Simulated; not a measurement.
# Tb2Ge2, PBEsol with spin-orbit coupling: a self-consistent calculation at fixed positions

Program: an electronic-structure code (development build), plane waves with its own PAW datasets. The cell matches entry 1539236 of the Crystallography Open Database, at 1.013 times its volume per atom.

## Input

Lengths are in Å, energies in eV and positions fractional. Keys for the starting density, mixing and convergence are left out.

```yaml
crystal:
  lattice:
    - [2.14895296, 5.35792216, 0.0]
    - [2.14895296, -5.35792216, 0.0]
    - [0.0, 0.0, -7.87129336]
  atoms:
    - { symbol: Tb, position: [0.1413, 0.8587, 0.75], spin: 6, spin_axis: [-0.67337, 0.10298, 0.7321] }
    - { symbol: Tb, position: [0.8587, 0.1413, 0.25], spin: 6, spin_axis: [-0.67337, 0.10298, 0.7321] }
    - { symbol: Ge, position: [0.422, 0.578, 0.75] }
    - { symbol: Ge, position: [0.578, 0.422, 0.25] }
kpoints:
  mp_grid: { grid: [5, 5, 3], shift: [0.0, 0.0, 0.0] }
magnetization:
  noncollinear: true
  spin_orbit: true
scf:
  occupations: { method: fermi_dirac }
hamiltonian:
  pseudopotentials: { kind: paw_fr }
  xc: pbesol
basis:
  ecutwfc: 420
```

## Result

- Free energy: -28201.1821 eV per cell, -7050.2955 eV per atom (its zero depends on the PAW datasets)
- Energy extrapolated to zero smearing: -28200.9122 eV per cell
- Valence electrons: 66
- k-points at the start of the run: 38
- Spin: spinor wavefunctions
- Total spin moment of the cell: about (-4.2, 10.6, 0.0) μB

Electrons near each atom are the smooth valence density's integral over a sphere (radii in Å: Tb 1.40, Ge 1.40). The spheres may overlap, only waves up to 11 Å⁻¹ are summed, and the values aren't ionic charges. The spin moments are the program's own, under a smooth weight round each atom that overlaps its neighbours', so an atom can show some of a neighbour's spin and they needn't add up to the total.

| Atom | Electrons | Spin moment (x, y, z), μB |
|---|---|---|
| Tb 1 | 16.58 | -1.95, 5.01, -0.01 |
| Tb 2 | 16.58 | -1.95, 5.01, -0.01 |
| Ge 3 | 12.60 | 0.00, 0.00, 0.00 |
| Ge 4 | 12.60 | 0.00, 0.00, 0.00 |

Long-wave Fourier components of the smooth valence density, as its integral over the cell times exp(-iG·r), in electrons:

| h k l | d, Å | Re | Im |
|---|---|---|---|
| 1 -1 0 | 5.358 | 7.41 | 0.00 |
| 1 -1 1 | 4.429 | 8.98 | 0.00 |
| 1 -1 -1 | 4.429 | -8.98 | 0.00 |
| 0 1 0 | 3.989 | -2.37 | 0.00 |
| 1 0 0 | 3.989 | -2.37 | 0.00 |
| 0 0 2 | 3.936 | -49.6 | 0.00 |
| 0 1 1 | 3.558 | -29.9 | 0.00 |
| 0 1 -1 | 3.558 | 29.9 | 0.00 |
| 1 0 1 | 3.558 | 29.9 | 0.00 |
| 1 0 -1 | 3.558 | -29.9 | 0.00 |
| 1 -1 2 | 3.172 | -6.14 | 0.00 |
| 1 -1 -2 | 3.172 | -6.14 | 0.00 |
| 0 1 2 | 2.802 | 2.40 | 0.00 |
| 0 1 -2 | 2.802 | 2.40 | 0.00 |

This state isn't known to be the ground state. An open f shell has many self-consistent states, and a run often ends in a higher one.
